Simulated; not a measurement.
# In2F6, PBE with spin-orbit coupling: a self-consistent calculation at fixed positions

Program: an electronic-structure code (development build), plane waves with its own PAW datasets. The cell matches entry 1535574 of the Crystallography Open Database, at 1.020 times its volume per atom.

## Input

Lengths are in Å, energies in eV and positions fractional. Keys for the starting density, mixing and convergence are left out.

```yaml
crystal:
  lattice:
    - [5.446912, 0.0, 0.0]
    - [-2.723456, 4.717167, 0.0]
    - [-2.723456, 1.572389, 4.824931]
  atoms:
    - { symbol: In, position: [0.0, 0.0, 0.0] }
    - { symbol: In, position: [0.5, 0.5, 0.5] }
    - { symbol: F, position: [0.8584, 0.75, 0.75] }
    - { symbol: F, position: [0.25, 0.3584, 0.75] }
    - { symbol: F, position: [0.6416, 0.1416, 0.75] }
    - { symbol: F, position: [0.1416, 0.25, 0.25] }
    - { symbol: F, position: [0.75, 0.6416, 0.25] }
    - { symbol: F, position: [0.3584, 0.8584, 0.25] }
kpoints:
  mp_grid: { grid: [4, 4, 4], shift: [0.0, 0.0, 0.5] }
magnetization:
  noncollinear: true
  spin_orbit: true
scf:
  occupations: { method: fermi_dirac }
hamiltonian:
  pseudopotentials: { kind: paw_fr }
  xc: pbe
basis:
  ecutwfc: 420
```

## Result

- Free energy: -16052.9257 eV per cell, -2006.6157 eV per atom (its zero depends on the PAW datasets)
- Energy extrapolated to zero smearing: -16052.9257 eV per cell
- Valence electrons: 68
- k-points at the start of the run: 64 (the crystal's symmetry wasn't imposed)
- Spin: spinor wavefunctions, with every site's spin moment under 0.01 μB

Electrons near each atom are the smooth valence density's integral over a sphere (radii in Å: In 1.40, F 0.96). The spheres may overlap, only waves up to 11 Å⁻¹ are summed, and the values aren't ionic charges.

| Atom | Electrons |
|---|---|
| In 1 | 11.68 |
| In 2 | 11.68 |
| F 3 | 6.74 |
| F 4 | 6.74 |
| F 5 | 6.74 |
| F 6 | 6.74 |
| F 7 | 6.74 |
| F 8 | 6.74 |

Long-wave Fourier components of the smooth valence density, as its integral over the cell times exp(-iG·r), in electrons:

| h k l | d, Å | Re | Im |
|---|---|---|---|
| 0 1 1 | 3.952 | 24.7 | 0.00 |
| 1 0 -1 | 3.952 | 24.7 | 0.00 |
| 1 -1 0 | 3.952 | 24.7 | 0.00 |
| 0 1 -1 | 2.871 | 8.45 | 0.00 |
| 1 0 1 | 2.871 | 8.45 | 0.00 |
| 1 -1 -2 | 2.871 | 8.45 | 0.00 |
| 1 1 0 | 2.724 | -0.16 | 0.00 |
| 1 -2 -1 | 2.724 | -0.16 | 0.00 |
| 2 -1 -1 | 2.724 | -0.16 | 0.00 |
| 0 0 2 | 2.413 | -16.3 | 0.00 |
| 1 1 1 | 2.372 | -21.0 | 0.00 |
| 1 1 -1 | 2.372 | 21.0 | 0.00 |
| 1 -2 0 | 2.372 | -21.0 | 0.00 |
| 1 -2 -2 | 2.372 | 21.0 | 0.00 |

This state isn't known to be the ground state.
